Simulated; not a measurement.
# Ga4Re4La2, a composed functional: a self-consistent calculation at fixed positions

Program: an electronic-structure code (development build), plane waves with its own PAW datasets. The cell is a known structure type with other elements put in, at an estimated volume. It was generated, and needn't be a real material.

## Input

Lengths are in Å, energies in eV and positions fractional. Keys for the starting density, mixing and convergence are left out.

```yaml
crystal:
  lattice:
    - [0.0, 4.131299, 0.0]
    - [4.221633, 0.0, 0.0]
    - [2.110817, 2.065649, -10.483823]
  atoms:
    - { symbol: Ga, position: [0.606, 0.356, 0.288] }
    - { symbol: Ga, position: [0.394, 0.644, 0.712] }
    - { symbol: Re, position: [0.9629, 0.7129, 0.5742] }
    - { symbol: Re, position: [0.0371, 0.2871, 0.4258] }
    - { symbol: Re, position: [0.4619, 0.2119, 0.5762] }
    - { symbol: Re, position: [0.5381, 0.7881, 0.4238] }
    - { symbol: La, position: [0.165, 0.915, 0.17] }
    - { symbol: La, position: [0.835, 0.085, 0.83] }
    - { symbol: Ga, position: [0.716, 0.466, 0.068] }
    - { symbol: Ga, position: [0.284, 0.534, 0.932] }
kpoints:
  mp_grid: { grid: [5, 4, 2], shift: [0.0, 0.0, 0.5] }
magnetization:
  spin_polarized: false
scf:
  occupations: { method: gaussian, width: 0.2933 }
  lower_state_search: "off"
hamiltonian:
  pseudopotentials: { kind: paw }
  xc: { exchange: b88, correlation: lyp }
basis:
  ecutwfc: 420
```

## Result

- Free energy: -71280.5516 eV per cell, -7128.0552 eV per atom (its zero depends on the PAW datasets)
- Energy extrapolated to zero smearing: -71280.3612 eV per cell
- Valence electrons: 134
- k-points at the start of the run: 20
- Spin: not polarised

Electrons near each atom are the smooth valence density's integral over a sphere (radii in Å: Ga 1.40, Re 1.40, La 1.40). The spheres may overlap, only waves up to 11 Å⁻¹ are summed, and the values aren't ionic charges.

| Atom | Electrons |
|---|---|
| Ga 1 | 12.79 |
| Ga 2 | 12.79 |
| Re 3 | 14.03 |
| Re 4 | 14.03 |
| Re 5 | 13.98 |
| Re 6 | 13.98 |
| La 7 | 8.35 |
| La 8 | 8.35 |
| Ga 9 | 12.43 |
| Ga 10 | 12.43 |

Long-wave Fourier components of the smooth valence density, as its integral over the cell times exp(-iG·r), in electrons:

| h k l | d, Å | Re | Im |
|---|---|---|---|
| 0 0 1 | 10.484 | -24.1 | 0.00 |
| 0 0 2 | 5.242 | 15.0 | 0.00 |
| 0 1 0 | 4.139 | -22.9 | 0.00 |
| 0 1 1 | 4.139 | -22.9 | 0.00 |
| 1 0 0 | 4.053 | -14.7 | 0.00 |
| 1 0 1 | 4.053 | 14.7 | 0.00 |
| 0 1 -1 | 3.614 | 1.50 | 0.00 |
| 0 1 2 | 3.614 | 1.50 | 0.00 |
| 1 0 2 | 3.557 | 10.0 | 0.00 |
| 1 0 -1 | 3.557 | -10.0 | 0.00 |
| 0 0 3 | 3.495 | 2.67 | 0.00 |
| 0 1 3 | 2.975 | -12.2 | 0.00 |
| 0 1 -2 | 2.975 | -12.2 | 0.00 |
| 1 0 3 | 2.943 | -5.90 | 0.00 |

This state isn't known to be the ground state.
